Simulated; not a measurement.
# Se4GaCu, PBE: a self-consistent calculation at fixed positions

Program: an electronic-structure code (development build), plane waves with its own PAW datasets. The cell is a known structure type with other elements put in, at an estimated volume. It was generated, and needn't be a real material.

## Input

Lengths are in Å, energies in eV and positions fractional. Keys for the starting density, mixing and convergence are left out.

```yaml
crystal:
  lattice:
    - [0.0, 5.39147, 0.0]
    - [5.39147, 0.0, 0.0]
    - [2.695735, 2.695735, -5.062043]
  atoms:
    - { symbol: Se, position: [0.63705, 0.62495, 0.24778] }
    - { symbol: Se, position: [0.37505, 0.88483, 0.75222] }
    - { symbol: Se, position: [0.11517, 0.12727, 0.24778] }
    - { symbol: Se, position: [0.87273, 0.36295, 0.75222] }
    - { symbol: Ga, position: [0.75, 0.25, 0.5] }
    - { symbol: Cu, position: [0.5, 0.5, 0.0] }
kpoints:
  mp_grid: { grid: [4, 4, 4], shift: [0.0, 0.0, 0.5] }
magnetization:
  spin_polarized: false
scf:
  occupations: { method: fermi_dirac, width: 0.0874 }
  lower_state_search: "off"
hamiltonian:
  pseudopotentials: { kind: paw }
  xc: pbe
basis:
  ecutwfc: 420
```

## Result

- Free energy: -32283.6702 eV per cell, -5380.6117 eV per atom (its zero depends on the PAW datasets)
- Energy extrapolated to zero smearing: -32283.5968 eV per cell
- Valence electrons: 96
- k-points at the start of the run: 12
- Spin: not polarised

Electrons near each atom are the smooth valence density's integral over a sphere (radii in Å: Se 1.40, Ga 1.40, Cu 1.40). The spheres may overlap, only waves up to 11 Å⁻¹ are summed, and the values aren't ionic charges.

| Atom | Electrons |
|---|---|
| Se 1 | 14.97 |
| Se 2 | 14.97 |
| Se 3 | 14.97 |
| Se 4 | 14.97 |
| Ga 5 | 12.75 |
| Cu 6 | 18.85 |

Long-wave Fourier components of the smooth valence density, as its integral over the cell times exp(-iG·r), in electrons:

| h k l | d, Å | Re | Im |
|---|---|---|---|
| 0 0 1 | 5.062 | 6.68 | 0.00 |
| 0 1 0 | 4.759 | -15.6 | -12.3 |
| 0 1 1 | 4.759 | -15.6 | 12.3 |
| 1 0 0 | 4.759 | -15.6 | 12.3 |
| 1 0 1 | 4.759 | -15.6 | -12.3 |
| 1 1 1 | 3.812 | 5.71 | 0.00 |
| 1 -1 0 | 3.812 | 5.71 | 0.00 |
| 1 1 0 | 3.045 | 23.7 | -43.7 |
| 1 1 2 | 3.045 | 23.7 | 43.7 |
| 1 -1 1 | 3.045 | 23.7 | -43.7 |
| 1 -1 -1 | 3.045 | 23.7 | 43.7 |
| 0 1 2 | 2.861 | -15.0 | -7.63 |
| 0 1 -1 | 2.861 | -15.0 | 7.63 |
| 1 0 2 | 2.861 | -15.0 | 7.63 |

This state isn't known to be the ground state.
